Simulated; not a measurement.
# V2O4Mn2, PBE +U: a self-consistent calculation at fixed positions

Program: an electronic-structure code (development build), plane waves with its own PAW datasets. The cell is a known structure type with other elements put in, at an estimated volume. It was generated, and needn't be a real material.

## Input

Lengths are in Å, energies in eV and positions fractional. Keys for the starting density, mixing and convergence are left out.

```yaml
crystal:
  lattice:
    - [3.03480977, 0.0, 0.0]
    - [-1.51740438, 2.62822298, 0.0]
    - [0.0, 0.0, 11.63309616]
  atoms:
    - { symbol: V, position: [0.3333, 0.6667, 0.25] }
    - { symbol: V, position: [0.6666, 0.3333, 0.75] }
    - { symbol: O, position: [0.3333, 0.6667, 0.0881] }
    - { symbol: O, position: [0.6666, 0.3333, 0.5881] }
    - { symbol: O, position: [0.3333, 0.6667, 0.4119] }
    - { symbol: O, position: [0.6667, 0.3334, 0.9119] }
    - { symbol: Mn, position: [0.0, 0.0, 0.0] }
    - { symbol: Mn, position: [0.0, 0.0, 0.5] }
kpoints:
  mp_grid: { grid: [7, 7, 2], shift: [0.0, 0.0, 0.5] }
magnetization:
  spin_polarized: true
scf:
  occupations: { method: cold, width: 0.0117 }
hamiltonian:
  pseudopotentials: { kind: paw }
  xc: pbe
  hubbard:
    projectors: all-electron-ortho-atomic
    sites:
      - { species: Mn, l: d, u_eff: 2.15 }
      - { species: V, l: d, u_eff: 1.15 }
basis:
  ecutwfc: 420
```

## Result

- Free energy: -15889.0756 eV per cell, -1986.1345 eV per atom (its zero depends on the PAW datasets)
- Energy extrapolated to zero smearing: -15889.0757 eV per cell
- Valence electrons: 80
- k-points at the start of the run: 49
- Spin: collinear
- Total spin moment of the cell: about 12.5 μB

Electrons near each atom are the smooth valence density's integral over a sphere (radii in Å: V 1.40, O 0.95, Mn 1.40). The spheres may overlap, only waves up to 11 Å⁻¹ are summed, and the values aren't ionic charges. The spin moments are the program's own, from other spheres that don't overlap.

| Atom | Electrons | Spin moment, μB |
|---|---|---|
| V 1 | 12.48 | 1.24 |
| V 2 | 12.48 | 1.24 |
| O 3 | 5.78 | 0.00 |
| O 4 | 5.78 | 0.00 |
| O 5 | 5.78 | 0.00 |
| O 6 | 5.78 | 0.00 |
| Mn 7 | 14.86 | 3.76 |
| Mn 8 | 14.86 | 3.76 |

Long-wave Fourier components of the smooth valence density, as its integral over the cell times exp(-iG·r), in electrons:

| h k l | d, Å | Re | Im |
|---|---|---|---|
| 0 0 2 | 5.816 | 13.9 | 0.00 |
| 0 0 4 | 2.908 | 26.1 | 0.00 |
| 0 1 0 | 2.628 | 3.40 | 0.00 |
| 1 0 0 | 2.628 | 3.40 | 0.00 |
| 1 -1 0 | 2.628 | 3.40 | 0.00 |
| 0 1 1 | 2.564 | 19.9 | 0.00 |
| 0 1 -1 | 2.564 | -19.9 | 0.00 |
| 1 0 1 | 2.564 | -19.9 | 0.00 |
| 1 0 -1 | 2.564 | 19.9 | 0.01 |
| 1 -1 1 | 2.564 | 19.9 | 0.01 |
| 1 -1 -1 | 2.564 | -19.9 | -0.01 |
| 0 1 2 | 2.395 | 21.2 | 0.00 |
| 0 1 -2 | 2.395 | 21.2 | 0.00 |
| 1 0 2 | 2.395 | 21.2 | 0.00 |

This state isn't known to be the ground state.
